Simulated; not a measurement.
# PdHf2, r2SCAN: a self-consistent calculation at fixed positions

Program: an electronic-structure code (development build), plane waves with its own PAW datasets. The cell is strained, with displaced atoms. It was generated, and needn't be a real material.

## Input

Lengths are in Å, energies in eV and positions fractional. Keys for the starting density, mixing and convergence are left out.

```yaml
crystal:
  lattice:
    - [-0.103645, 3.310179, -0.038842]
    - [3.262427, -0.103645, -0.040613]
    - [1.648481, 1.669344, -5.583613]
  atoms:
    - { symbol: Pd, position: [0.012559, 0.017318, 0.977896] }
    - { symbol: Hf, position: [0.325449, 0.321022, 0.330471] }
    - { symbol: Hf, position: [0.641346, 0.654731, 0.660336] }
kpoints:
  mp_grid: { grid: [6, 6, 3], shift: [0.5, 0.5, 0.0] }
magnetization:
  spin_polarized: false
scf:
  occupations: { method: cold, width: 0.0128 }
  lower_state_search: "off"
hamiltonian:
  pseudopotentials: { kind: paw }
  xc: r2scan
basis:
  ecutwfc: 500
```

## Result

- Free energy: -38453.0957 eV per cell, -12817.6986 eV per atom (its zero depends on the PAW datasets)
- Energy extrapolated to zero smearing: -38453.0956 eV per cell
- Valence electrons: 70
- k-points at the start of the run: 54
- Spin: not polarised

Electrons near each atom are the smooth valence density's integral over a sphere (radii in Å: Pd 1.40, Hf 1.40). The spheres may overlap, only waves up to 11 Å⁻¹ are summed, and the values aren't ionic charges.

| Atom | Electrons |
|---|---|
| Pd 1 | 17.34 |
| Hf 2 | 23.97 |
| Hf 3 | 24.03 |

Long-wave Fourier components of the smooth valence density, as its integral over the cell times exp(-iG·r), in electrons:

| h k l | d, Å | Re | Im |
|---|---|---|---|
| 0 0 1 | 5.541 | -7.64 | 1.52 |
| 1 0 1 | 3.188 | -3.55 | -1.40 |
| 0 1 1 | 3.147 | -5.35 | -1.49 |
| 1 0 0 | 3.145 | -7.34 | -3.00 |
| 0 1 0 | 3.103 | -5.69 | -2.65 |
| 0 0 2 | 2.771 | -5.16 | 2.10 |
| 1 0 2 | 2.494 | 39.3 | 6.79 |
| 0 1 2 | 2.475 | 39.3 | 5.64 |
| 1 0 -1 | 2.433 | 38.8 | 0.16 |
| 0 1 -1 | 2.412 | 38.5 | -0.93 |
| 1 -1 0 | 2.397 | 38.4 | 1.10 |
| 1 1 1 | 2.249 | 35.4 | 5.27 |
| 1 -1 -1 | 2.201 | -3.93 | -0.92 |
| 1 -1 1 | 2.199 | -6.55 | 0.57 |

This state isn't known to be the ground state.
